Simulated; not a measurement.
# Ru2LuB2, r2SCAN: a self-consistent calculation at fixed positions

Program: an electronic-structure code (development build), plane waves with its own PAW datasets. The cell is a known structure type with other elements put in, at an estimated volume. It was generated, and needn't be a real material.

## Input

Lengths are in Å, energies in eV and positions fractional. Keys for the starting density, mixing and convergence are left out.

```yaml
crystal:
  lattice:
    - [0.0, 3.84021604, 0.0]
    - [3.84021604, 0.0, 0.0]
    - [1.92010802, 1.92010802, -4.45266029]
  atoms:
    - { symbol: Ru, position: [0.75, 0.25, 0.5] }
    - { symbol: Ru, position: [0.25, 0.75, 0.5] }
    - { symbol: Lu, position: [0.0, 0.0, 0.0] }
    - { symbol: B, position: [0.371, 0.371, 0.258] }
    - { symbol: B, position: [0.629, 0.629, 0.742] }
kpoints:
  mp_grid: { grid: [5, 5, 4], shift: [0.0, 0.0, 0.5] }
magnetization:
  spin_polarized: false
scf:
  occupations: { method: fermi_dirac }
  lower_state_search: "off"
hamiltonian:
  pseudopotentials: { kind: paw }
  xc: r2scan
basis:
  ecutwfc: 500
```

## Result

- Free energy: -26840.6191 eV per cell, -5368.1238 eV per atom (its zero depends on the PAW datasets)
- Energy extrapolated to zero smearing: -26840.5578 eV per cell
- Valence electrons: 63
- k-points at the start of the run: 30
- Spin: not polarised

Electrons near each atom are the smooth valence density's integral over a sphere (radii in Å: Ru 1.40, Lu 1.40, B 1.15). The spheres may overlap, only waves up to 11 Å⁻¹ are summed, and the values aren't ionic charges.

| Atom | Electrons |
|---|---|
| Ru 1 | 15.63 |
| Ru 2 | 15.63 |
| Lu 3 | 22.94 |
| B 4 | 2.92 |
| B 5 | 2.92 |

Long-wave Fourier components of the smooth valence density, as the integral over the cell of the density times exp(-iG·r), in electrons:

| h k l | d, Å | Re | Im |
|---|---|---|---|
| 0 0 1 | 4.453 | -4.88 | 0.00 |
| 0 1 0 | 3.526 | 16.4 | 0.00 |
| 0 1 1 | 3.526 | 16.4 | 0.00 |
| 1 0 0 | 3.526 | 16.4 | 0.00 |
| 1 0 1 | 3.526 | 16.4 | 0.00 |
| 1 1 1 | 2.715 | 0.92 | 0.00 |
| 1 -1 0 | 2.715 | 0.92 | 0.00 |
| 0 1 2 | 2.349 | 15.8 | 0.00 |
| 0 1 -1 | 2.349 | 15.8 | 0.00 |
| 1 0 2 | 2.349 | 15.8 | 0.00 |
| 1 0 -1 | 2.349 | 15.8 | 0.00 |
| 1 1 0 | 2.318 | 28.7 | 0.00 |
| 1 1 2 | 2.318 | 28.7 | 0.00 |
| 1 -1 1 | 2.318 | 28.7 | 0.00 |

This state isn't known to be the ground state.
